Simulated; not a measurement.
# Ca2Al2F8O4, r2SCAN: a self-consistent calculation at fixed positions

Program: an electronic-structure code (development build), plane waves with its own PAW datasets. The cell is strained, with displaced atoms. It was generated, and needn't be a real material.

## Input

Lengths are in Å, energies in eV and positions fractional. Keys for the starting density, mixing and convergence are left out.

```yaml
crystal:
  lattice:
    - [4.903609, 0.092097, 0.033248]
    - [-2.200504, 6.42736, -0.120076]
    - [-0.572114, -1.789217, 6.815983]
  atoms:
    - { symbol: Ca, position: [0.338318, 0.40229, 0.211571] }
    - { symbol: Ca, position: [0.636374, 0.594481, 0.789453] }
    - { symbol: Al, position: [0.009175, 0.84254, 0.342759] }
    - { symbol: Al, position: [0.990465, 0.16618, 0.680048] }
    - { symbol: F, position: [0.209399, 0.673963, 0.306871] }
    - { symbol: F, position: [0.765322, 0.303806, 0.695151] }
    - { symbol: F, position: [0.229581, 0.000576, 0.204259] }
    - { symbol: F, position: [0.804545, 0.987304, 0.795527] }
    - { symbol: F, position: [0.741175, 0.663317, 0.120872] }
    - { symbol: F, position: [0.272463, 0.325274, 0.902774] }
    - { symbol: F, position: [0.208421, 0.3802, 0.548939] }
    - { symbol: F, position: [0.763665, 0.648434, 0.477742] }
    - { symbol: O, position: [0.772221, 0.241578, 0.167686] }
    - { symbol: O, position: [0.208888, 0.741049, 0.849836] }
    - { symbol: O, position: [0.223601, 0.00014, 0.573822] }
    - { symbol: O, position: [0.744514, 0.014597, 0.420845] }
kpoints:
  mp_grid: { grid: [4, 3, 3], shift: [0.0, 0.5, 0.0] }
magnetization:
  spin_polarized: false
scf:
  occupations: { method: gaussian, width: 0.1024 }
  lower_state_search: "off"
hamiltonian:
  pseudopotentials: { kind: paw }
  xc: r2scan
basis:
  ecutwfc: 500
```

## Result

- Free energy: -13479.6414 eV per cell, -842.4776 eV per atom (its zero depends on the PAW datasets)
- Energy extrapolated to zero smearing: -13479.5866 eV per cell
- Valence electrons: 106
- k-points at the start of the run: 19
- Spin: not polarised

Electrons near each atom are the smooth valence density's integral over a sphere (radii in Å: Ca 1.40, Al 1.40, F 0.96, O 0.95). The spheres may overlap, only waves up to 11 Å⁻¹ are summed, and the values aren't ionic charges.

| Atom | Electrons |
|---|---|
| Ca 1 | 8.51 |
| Ca 2 | 8.40 |
| Al 3 | 4.40 |
| Al 4 | 4.77 |
| F 5 | 6.83 |
| F 6 | 6.84 |
| F 7 | 6.70 |
| F 8 | 6.77 |
| F 9 | 6.78 |
| F 10 | 6.80 |
| F 11 | 6.71 |
| F 12 | 6.72 |
| O 13 | 5.14 |
| O 14 | 5.15 |
| O 15 | 5.51 |
| O 16 | 5.36 |

Long-wave Fourier components of the smooth valence density, as its integral over the cell times exp(-iG·r), in electrons:

| h k l | d, Å | Re | Im |
|---|---|---|---|
| 0 0 1 | 6.790 | -5.33 | -0.01 |
| 0 1 0 | 6.232 | -7.74 | 0.03 |
| 0 1 -1 | 5.363 | -9.04 | -0.48 |
| 1 0 0 | 4.608 | 2.69 | -0.42 |
| 1 -1 0 | 4.492 | 15.2 | 0.78 |
| 1 0 -1 | 4.136 | 5.05 | -2.08 |
| 0 1 1 | 4.079 | 0.65 | -0.74 |
| 1 -1 1 | 3.810 | -0.99 | 1.27 |
| 1 -1 -1 | 3.686 | 8.32 | -4.05 |
| 1 0 1 | 3.555 | -14.8 | -0.81 |
| 0 0 2 | 3.395 | -16.0 | -1.28 |
| 0 1 -2 | 3.387 | 12.9 | -0.47 |
| 1 1 -1 | 3.247 | -1.55 | -1.75 |
| 1 1 0 | 3.225 | 3.24 | 2.39 |

This state isn't known to be the ground state.
